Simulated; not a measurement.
# N2CLi2Ni2I4, r2SCAN +U: a self-consistent calculation at fixed positions

Program: an electronic-structure code (development build), plane waves with its own PAW datasets. The cell is a stack of two films. It was generated, and needn't be a real material.

## Input

Lengths are in Å, energies in eV and positions fractional. Keys for the starting density, mixing and convergence are left out.

```yaml
crystal:
  lattice:
    - [4.490272, 0.002842, 0.003108]
    - [-1.649176, 3.410773, 0.001584]
    - [0.01102, 0.012715, 15.925968]
  atoms:
    - { symbol: "N", position: [0.228062, 0.262775, 0.155686] }
    - { symbol: "N", position: [0.713456, 0.500774, 0.087206] }
    - { symbol: C, position: [0.472181, 0.392955, 0.11988] }
    - { symbol: Li, position: [0.047366, 0.673193, 0.182306] }
    - { symbol: Li, position: [0.896858, 0.093289, 0.060658] }
    - { symbol: Ni, position: [0.656756, 0.305549, 0.324113], spin: 1.0 }
    - { symbol: Ni, position: [0.322859, 0.635101, 0.682359], spin: -1.0 }
    - { symbol: I, position: [0.654193, 0.3076, 0.592128] }
    - { symbol: I, position: [0.323629, 0.637689, 0.950904] }
    - { symbol: I, position: [0.321991, 0.629817, 0.41388] }
    - { symbol: I, position: [0.992533, 0.978896, 0.772137] }
kpoints:
  mp_grid: { grid: [5, 5, 2], shift: [0.5, 0.5, 0.0] }
magnetization:
  spin_polarized: true
scf:
  occupations: { method: methfessel_paxton, width: 0.0102 }
  lower_state_search: "off"
hamiltonian:
  pseudopotentials: { kind: paw }
  xc: r2scan
  hubbard:
    projectors: all-electron-ortho-atomic
    sites: [{ species: Ni, l: d, u_eff: 2.44 }]
basis:
  ecutwfc: 500
```

## Result

- Free energy: -43233.1405 eV per cell, -3930.2855 eV per atom (its zero depends on the PAW datasets)
- Valence electrons: 124
- Spin: collinear
- Total spin moment of the cell: about 0.0 μB

Electrons near each atom are the smooth valence density's integral over a sphere (radii in Å: N 1.02, C 1.06, Li 1.40, Ni 1.38, I 1.40). The spheres may overlap, only waves up to 11 Å⁻¹ are summed, and the values aren't ionic charges. The spin moments are the program's own, from other spheres that don't overlap.

| Atom | Electrons | Spin moment, μB |
|---|---|---|
| N 1 | 5.57 | 0.03 |
| N 2 | 5.64 | 0.07 |
| C 3 | 6.10 | 0.00 |
| Li 4 | 3.05 | 0.00 |
| Li 5 | 3.17 | 0.00 |
| Ni 6 | 16.98 | 1.01 |
| Ni 7 | 17.02 | -1.51 |
| I 8 | 15.14 | -0.12 |
| I 9 | 15.03 | 0.34 |
| I 10 | 15.08 | 0.02 |
| I 11 | 15.10 | -0.10 |

Long-wave Fourier components of the smooth valence density, as its integral over the cell times exp(-iG·r), in electrons:

| h k l | d, Å | Re | Im |
|---|---|---|---|
| 0 0 1 | 15.926 | -11.5 | 9.28 |
| 0 0 2 | 7.963 | -9.27 | -2.46 |
| 0 0 3 | 5.309 | 29.2 | -13.2 |
| 1 0 0 | 4.044 | -20.0 | -12.4 |
| 0 0 4 | 3.982 | -15.5 | 5.92 |
| 1 0 1 | 3.921 | 26.5 | 2.39 |
| 1 0 -1 | 3.918 | 0.30 | -17.9 |
| 1 0 2 | 3.608 | -8.17 | -3.95 |
| 1 0 -2 | 3.603 | -16.3 | -4.18 |
| 1 -1 0 | 3.450 | -11.5 | 8.63 |
| 0 1 0 | 3.412 | -27.4 | 0.11 |
| 1 -1 1 | 3.371 | -0.15 | 12.5 |
| 1 -1 -1 | 3.371 | 33.1 | -1.05 |
| 0 1 1 | 3.337 | -12.0 | 18.1 |

This state isn't known to be the ground state.
